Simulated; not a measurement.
# Hg2In4S8, PBE: a self-consistent calculation at fixed positions

Program: an electronic-structure code (development build), plane waves with its own PAW datasets. The cell matches entry 9012324 of the Crystallography Open Database, at 1.012 times its volume per atom.

## Input

Lengths are in Å, energies in eV and positions fractional. Keys for the starting density, mixing and convergence are left out.

```yaml
crystal:
  lattice:
    - [0.0, 5.427394, 5.427394]
    - [5.427394, 0.0, 5.427394]
    - [5.427394, 5.427394, 0.0]
  atoms:
    - { symbol: Hg, position: [0.0, 0.0, 0.0] }
    - { symbol: Hg, position: [0.25, 0.25, 0.25] }
    - { symbol: In, position: [0.625, 0.625, 0.625] }
    - { symbol: In, position: [0.125, 0.625, 0.625] }
    - { symbol: In, position: [0.625, 0.625, 0.125] }
    - { symbol: In, position: [0.625, 0.125, 0.625] }
    - { symbol: S, position: [0.388, 0.388, 0.388] }
    - { symbol: S, position: [0.414, 0.862, 0.862] }
    - { symbol: S, position: [0.388, 0.388, 0.836] }
    - { symbol: S, position: [0.862, 0.414, 0.862] }
    - { symbol: S, position: [0.836, 0.388, 0.388] }
    - { symbol: S, position: [0.862, 0.862, 0.862] }
    - { symbol: S, position: [0.388, 0.836, 0.388] }
    - { symbol: S, position: [0.862, 0.862, 0.414] }
kpoints:
  mp_grid: { grid: [3, 3, 3], shift: [0.0, 0.0, 0.0] }
magnetization:
  spin_polarized: false
scf:
  occupations: { method: fermi_dirac }
  lower_state_search: "off"
hamiltonian:
  pseudopotentials: { kind: paw }
  xc: pbe
basis:
  ecutwfc: 420
```

## Result

- Free energy: -57240.8417 eV per cell, -4088.6315 eV per atom (its zero depends on the PAW datasets)
- Energy extrapolated to zero smearing: -57240.8352 eV per cell
- Valence electrons: 140
- k-points at the start of the run: 4
- Spin: not polarised

Electrons near each atom are the smooth valence density's integral over a sphere (radii in Å: Hg 1.40, In 1.40, S 1.32). The spheres may overlap, only waves up to 11 Å⁻¹ are summed, and the values aren't ionic charges.

| Atom | Electrons |
|---|---|
| Hg 1 | 18.52 |
| Hg 2 | 18.52 |
| In 3 | 11.50 |
| In 4 | 11.50 |
| In 5 | 11.50 |
| In 6 | 11.50 |
| S 7 | 5.38 |
| S 8 | 5.38 |
| S 9 | 5.38 |
| S 10 | 5.38 |
| S 11 | 5.38 |
| S 12 | 5.38 |
| S 13 | 5.38 |
| S 14 | 5.38 |

Long-wave Fourier components of the smooth valence density, as its integral over the cell times exp(-iG·r), in electrons:

| h k l | d, Å | Re | Im |
|---|---|---|---|
| 0 0 1 | 6.267 | -1.50 | 1.50 |
| 0 1 0 | 6.267 | -1.50 | 1.50 |
| 1 0 0 | 6.267 | -1.50 | 1.50 |
| 1 1 1 | 6.267 | -1.50 | -1.50 |
| 1 1 2 | 3.838 | 30.2 | 0.00 |
| 1 2 1 | 3.838 | 30.2 | 0.00 |
| 1 -1 0 | 3.838 | 30.2 | 0.00 |
| 2 1 1 | 3.838 | 30.2 | 0.00 |
| 0 1 -1 | 3.838 | 30.2 | 0.00 |
| 1 0 -1 | 3.838 | 30.2 | 0.00 |
| 1 2 0 | 3.273 | 24.0 | 24.0 |
| 1 2 2 | 3.273 | 24.0 | -24.0 |
| 1 -1 1 | 3.273 | 24.0 | -24.0 |
| 1 -1 -1 | 3.273 | 24.0 | 24.0 |

This state isn't known to be the ground state.
